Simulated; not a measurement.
# Pb2I2F2, PBE: a self-consistent calculation at fixed positions

Program: an electronic-structure code (development build), plane waves with its own PAW datasets. The cell matches entry 2200401 of the Crystallography Open Database, at 1.046 times its volume per atom.

## Input

Lengths are in Å, energies in eV and positions fractional. Keys for the starting density, mixing and convergence are left out.

```yaml
crystal:
  lattice:
    - [4.301218, 0.0, 0.0]
    - [0.0, 4.301218, 0.0]
    - [0.0, 0.0, 8.932534]
  atoms:
    - { symbol: Pb, position: [0.25, 0.25, 0.16392] }
    - { symbol: Pb, position: [0.75, 0.75, 0.83608] }
    - { symbol: I, position: [0.25, 0.25, 0.66297] }
    - { symbol: I, position: [0.75, 0.75, 0.33703] }
    - { symbol: F, position: [0.75, 0.25, 0.0] }
    - { symbol: F, position: [0.25, 0.75, 0.0] }
kpoints:
  mp_grid: { grid: [4, 4, 2], shift: [0.0, 0.0, 0.5] }
magnetization:
  spin_polarized: false
scf:
  occupations: { method: fermi_dirac }
  lower_state_search: "off"
hamiltonian:
  pseudopotentials: { kind: paw }
  xc: pbe
basis:
  ecutwfc: 420
```

## Result

- Free energy: -40458.7826 eV per cell, -6743.1304 eV per atom (its zero depends on the PAW datasets)
- Energy extrapolated to zero smearing: -40458.7825 eV per cell
- Valence electrons: 76
- k-points at the start of the run: 6
- Spin: not polarised

Electrons near each atom are the smooth valence density's integral over a sphere (radii in Å: Pb 1.40, I 1.40, F 0.96). The spheres may overlap, only waves up to 11 Å⁻¹ are summed, and the values aren't ionic charges.

| Atom | Electrons |
|---|---|
| Pb 1 | 11.73 |
| Pb 2 | 11.73 |
| I 3 | 15.09 |
| I 4 | 15.09 |
| F 5 | 6.66 |
| F 6 | 6.66 |

Long-wave Fourier components of the smooth valence density, as its integral over the cell times exp(-iG·r), in electrons:

| h k l | d, Å | Re | Im |
|---|---|---|---|
| 0 0 1 | 8.932 | 10.2 | 0.00 |
| 0 0 2 | 4.466 | -8.94 | 0.00 |
| 0 1 1 | 3.875 | 5.17 | 0.00 |
| 0 1 -1 | 3.875 | -5.17 | 0.00 |
| 1 0 1 | 3.875 | 5.17 | 0.00 |
| 1 0 -1 | 3.875 | -5.17 | 0.00 |
| 0 1 2 | 3.098 | -32.0 | 0.00 |
| 0 1 -2 | 3.098 | 32.0 | 0.00 |
| 1 0 2 | 3.098 | -32.0 | 0.00 |
| 1 0 -2 | 3.098 | 32.0 | 0.00 |
| 1 1 0 | 3.041 | -24.4 | 0.00 |
| 1 -1 0 | 3.041 | 24.4 | 0.00 |
| 0 0 3 | 2.978 | 16.1 | 0.00 |
| 1 1 1 | 2.879 | 13.5 | 0.00 |

This state isn't known to be the ground state.
